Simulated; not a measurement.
# C2As2Nb2, r2SCAN: a self-consistent calculation at fixed positions

Program: an electronic-structure code (development build), plane waves with its own PAW datasets. The cell is a known structure type with other elements put in, at an estimated volume. It was generated, and needn't be a real material.

## Input

Lengths are in Å, energies in eV and positions fractional. Keys for the starting density, mixing and convergence are left out.

```yaml
crystal:
  lattice:
    - [3.340826, 0.0, 0.0]
    - [0.0, 3.340826, 0.0]
    - [0.0, 0.0, 7.50182]
  atoms:
    - { symbol: C, position: [0.0, 0.0, 0.0] }
    - { symbol: C, position: [0.5, 0.5, 0.0] }
    - { symbol: As, position: [0.5, 0.0, 0.609] }
    - { symbol: As, position: [0.0, 0.5, 0.391] }
    - { symbol: Nb, position: [0.5, 0.0, 0.256] }
    - { symbol: Nb, position: [0.0, 0.5, 0.744] }
kpoints:
  mp_grid: { grid: [5, 5, 3], shift: [0.5, 0.5, 0.5] }
magnetization:
  spin_polarized: false
scf:
  occupations: { method: fermi_dirac }
  lower_state_search: "off"
hamiltonian:
  pseudopotentials: { kind: paw }
  xc: r2scan
basis:
  ecutwfc: 500
```

## Result

- Free energy: -19356.6552 eV per cell, -3226.1092 eV per atom (its zero depends on the PAW datasets)
- Energy extrapolated to zero smearing: -19356.6136 eV per cell
- Valence electrons: 64
- k-points at the start of the run: 12
- Spin: not polarised

Electrons near each atom are the smooth valence density's integral over a sphere (radii in Å: C 1.06, As 1.40, Nb 1.40). The spheres may overlap, only waves up to 11 Å⁻¹ are summed, and the values aren't ionic charges.

| Atom | Electrons |
|---|---|
| C 1 | 3.28 |
| C 2 | 3.28 |
| As 3 | 14.61 |
| As 4 | 14.61 |
| Nb 5 | 11.49 |
| Nb 6 | 11.49 |

Long-wave Fourier components of the smooth valence density, as its integral over the cell times exp(-iG·r), in electrons:

| h k l | d, Å | Re | Im |
|---|---|---|---|
| 0 0 1 | 7.502 | -15.1 | 0.00 |
| 0 0 2 | 3.751 | -6.55 | 0.00 |
| 0 1 1 | 3.052 | 0.00 | -0.85 |
| 0 1 -1 | 3.052 | 0.00 | 0.85 |
| 1 0 1 | 3.052 | 0.00 | 0.85 |
| 1 0 -1 | 3.052 | 0.00 | -0.85 |
| 0 0 3 | 2.501 | 13.0 | 0.00 |
| 0 1 2 | 2.495 | 0.00 | -16.4 |
| 0 1 -2 | 2.495 | 0.00 | 16.4 |
| 1 0 2 | 2.495 | 0.00 | 16.4 |
| 1 0 -2 | 2.495 | 0.00 | -16.4 |
| 1 1 0 | 2.362 | -23.4 | 0.00 |
| 1 -1 0 | 2.362 | -23.4 | 0.00 |
| 1 1 1 | 2.253 | 15.7 | 0.00 |

This state isn't known to be the ground state.
